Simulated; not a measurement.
# Cl12Hf2Te8, a composed functional: a self-consistent calculation at fixed positions

Program: an electronic-structure code (development build), plane waves with its own PAW datasets. The cell is disordered. It was generated, and needn't be a real material.

## Input

Lengths are in Å, energies in eV and positions fractional. Keys for the starting density, mixing and convergence are left out.

```yaml
crystal:
  lattice:
    - [9.845233, 0.772812, -0.911663]
    - [1.180567, 8.328518, -2.730992]
    - [-1.480216, -0.948306, 9.858423]
  atoms:
    - { symbol: Cl, position: [0.561752, 0.193165, 0.765212] }
    - { symbol: Cl, position: [0.769288, 0.900984, 0.792451] }
    - { symbol: Cl, position: [0.256444, 0.002328, 0.264317] }
    - { symbol: Cl, position: [0.108184, 0.717985, 0.195259] }
    - { symbol: Hf, position: [0.101316, 0.032194, 0.918475] }
    - { symbol: Hf, position: [0.839998, 0.533512, 0.48427] }
    - { symbol: Cl, position: [0.935134, 0.864727, 0.436419] }
    - { symbol: Cl, position: [0.345282, 0.286622, 0.957501] }
    - { symbol: Cl, position: [0.500365, 0.93951, 0.888105] }
    - { symbol: Cl, position: [0.668356, 0.346297, 0.116087] }
    - { symbol: Cl, position: [0.473853, 0.555344, 0.412996] }
    - { symbol: Cl, position: [0.896068, 0.48693, 0.081103] }
    - { symbol: Cl, position: [0.339947, 0.425568, 0.65028] }
    - { symbol: Cl, position: [0.095901, 0.206821, 0.511582] }
    - { symbol: Te, position: [0.837941, 0.237076, 0.672487] }
    - { symbol: Te, position: [0.341735, 0.932471, 0.569447] }
    - { symbol: Te, position: [0.880679, 0.051384, 0.205013] }
    - { symbol: Te, position: [0.575834, 0.590058, 0.933279] }
    - { symbol: Te, position: [0.57554, 0.811773, 0.316723] }
    - { symbol: Te, position: [0.085529, 0.524127, 0.837671] }
    - { symbol: Te, position: [0.17477, 0.417952, 0.319773] }
    - { symbol: Te, position: [0.499025, 0.165543, 0.230948] }
kpoints:
  mp_grid: { grid: [2, 3, 2], shift: [0.0, 0.5, 0.5] }
magnetization:
  spin_polarized: false
scf:
  occupations: { method: fermi_dirac }
  lower_state_search: "off"
hamiltonian:
  pseudopotentials: { kind: paw }
  xc: { exchange: rpbe, correlation: vwn5 }
basis:
  ecutwfc: 420
```

## Result

- Free energy: -101239.4309 eV per cell, -4601.7923 eV per atom (its zero depends on the PAW datasets)
- Energy extrapolated to zero smearing: -101239.0149 eV per cell
- Valence electrons: 264
- k-points at the start of the run: 6
- Spin: not polarised

Electrons near each atom are the smooth valence density's integral over a sphere (radii in Å: Cl 1.28, Hf 1.40, Te 1.40). The spheres may overlap, only waves up to 11 Å⁻¹ are summed, and the values aren't ionic charges.

| Atom | Electrons |
|---|---|
| Cl 1 | 6.05 |
| Cl 2 | 6.09 |
| Cl 3 | 6.11 |
| Cl 4 | 6.07 |
| Hf 5 | 23.34 |
| Hf 6 | 23.32 |
| Cl 7 | 6.10 |
| Cl 8 | 6.10 |
| Cl 9 | 6.06 |
| Cl 10 | 6.08 |
| Cl 11 | 6.09 |
| Cl 12 | 6.09 |
| Cl 13 | 6.07 |
| Cl 14 | 6.10 |
| Te 15 | 13.76 |
| Te 16 | 13.72 |
| Te 17 | 13.76 |
| Te 18 | 13.70 |
| Te 19 | 13.80 |
| Te 20 | 13.73 |
| Te 21 | 13.75 |
| Te 22 | 13.73 |

Long-wave Fourier components of the smooth valence density, as its integral over the cell times exp(-iG·r), in electrons:

| h k l | d, Å | Re | Im |
|---|---|---|---|
| 1 0 0 | 9.506 | 14.3 | 4.06 |
| 0 0 1 | 8.992 | -4.61 | -9.98 |
| 0 1 0 | 7.963 | 2.97 | -16.9 |
| 0 1 -1 | 7.537 | 11.2 | -6.37 |
| 1 0 -1 | 7.157 | -5.92 | -20.8 |
| 1 1 -1 | 6.938 | 11.3 | 1.90 |
| 1 1 0 | 6.615 | -12.9 | -27.1 |
| 1 0 1 | 6.048 | 1.97 | -0.33 |
| 1 -1 0 | 5.696 | 0.65 | -7.15 |
| 1 -1 1 | 5.230 | 24.4 | -5.95 |
| 0 1 1 | 5.085 | 23.9 | -10.7 |
| 1 1 -2 | 4.799 | -7.65 | -34.2 |
| 0 1 -2 | 4.758 | 0.74 | 27.3 |
| 2 0 0 | 4.753 | 17.8 | -3.27 |

This state isn't known to be the ground state.
